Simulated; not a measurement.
# B4Co3HfH2Lu, PBE: a self-consistent calculation at fixed positions

Program: an electronic-structure code (development build), plane waves with its own PAW datasets. The cell is a stack of two films. It was generated, and needn't be a real material.

## Input

Lengths are in Å, energies in eV and positions fractional. Keys for the starting density, mixing and convergence are left out.

```yaml
crystal:
  lattice:
    - [4.032421, 0.002747, -0.006122]
    - [-0.002138, -3.100228, 0.017839]
    - [-0.013604, -0.050931, 8.953538]
  atoms:
    - { symbol: B, position: [0.0928, 0.421549, 0.066312] }
    - { symbol: B, position: [0.573686, 0.447705, 0.263455] }
    - { symbol: Co, position: [0.327671, 0.956171, 0.174777], spin: 3.0 }
    - { symbol: Co, position: [0.558909, 0.886378, 0.449762], spin: -3.0 }
    - { symbol: Co, position: [0.803434, 0.932287, 0.18759], spin: -3.0 }
    - { symbol: Hf, position: [0.050188, 0.420139, 0.443104] }
    - { symbol: H, position: [0.462322, 0.376451, 0.929164] }
    - { symbol: H, position: [0.957806, 0.911395, 0.927906] }
    - { symbol: Lu, position: [0.975246, 0.368937, 0.732666] }
    - { symbol: B, position: [0.394101, 0.822224, 0.812626] }
    - { symbol: B, position: [0.435856, 0.915158, 0.627537] }
kpoints:
  mp_grid: { grid: [5, 6, 2], shift: [0.5, 0.5, 0.5] }
magnetization:
  spin_polarized: true
scf:
  occupations: { method: methfessel_paxton, width: 0.1571 }
hamiltonian:
  pseudopotentials: { kind: paw }
  xc: pbe
basis:
  ecutwfc: 420
```

## Result

- Free energy: -46480.6062 eV per cell, -4225.5097 eV per atom (its zero depends on the PAW datasets)
- Energy extrapolated to zero smearing: -46480.6067 eV per cell
- Valence electrons: 116
- k-points at the start of the run: 30
- Spin: collinear
- Total spin moment of the cell: about -0.9 μB

Electrons near each atom are the smooth valence density's integral over a sphere (radii in Å: B 1.15, Co 1.39, Hf 1.40, H 0.66, Lu 1.40). The spheres may overlap, only waves up to 11 Å⁻¹ are summed, and the values aren't ionic charges. The spin moments are the program's own, from other spheres that don't overlap.

| Atom | Electrons | Spin moment, μB |
|---|---|---|
| B 1 | 2.65 | 0.03 |
| B 2 | 3.33 | 0.02 |
| Co 3 | 18.11 | -0.57 |
| Co 4 | 17.73 | -0.01 |
| Co 5 | 18.08 | -0.51 |
| Hf 6 | 24.32 | 0.03 |
| H 7 | 0.52 | 0.00 |
| H 8 | 0.53 | 0.00 |
| Lu 9 | 23.26 | 0.01 |
| B 10 | 2.78 | 0.00 |
| B 11 | 3.48 | 0.00 |

Long-wave Fourier components of the smooth valence density, as its integral over the cell times exp(-iG·r), in electrons:

| h k l | d, Å | Re | Im |
|---|---|---|---|
| 0 0 1 | 8.953 | -24.4 | -18.3 |
| 0 0 2 | 4.476 | -12.5 | -4.72 |
| 1 0 0 | 4.032 | 20.2 | 0.61 |
| 1 0 -1 | 3.681 | -5.92 | -17.2 |
| 1 0 1 | 3.672 | -6.65 | 15.5 |
| 0 1 0 | 3.100 | 5.69 | -3.33 |
| 1 0 -2 | 3.001 | -10.5 | -7.00 |
| 1 0 2 | 2.992 | -10.3 | -3.60 |
| 0 0 3 | 2.984 | -33.4 | -33.2 |
| 0 1 1 | 2.940 | 32.2 | -23.0 |
| 0 1 -1 | 2.919 | -2.86 | 31.2 |
| 0 1 2 | 2.562 | -3.23 | -12.2 |
| 0 1 -2 | 2.535 | -10.1 | 23.5 |
| 1 -1 0 | 2.459 | -27.8 | 30.3 |

This state isn't known to be the ground state.
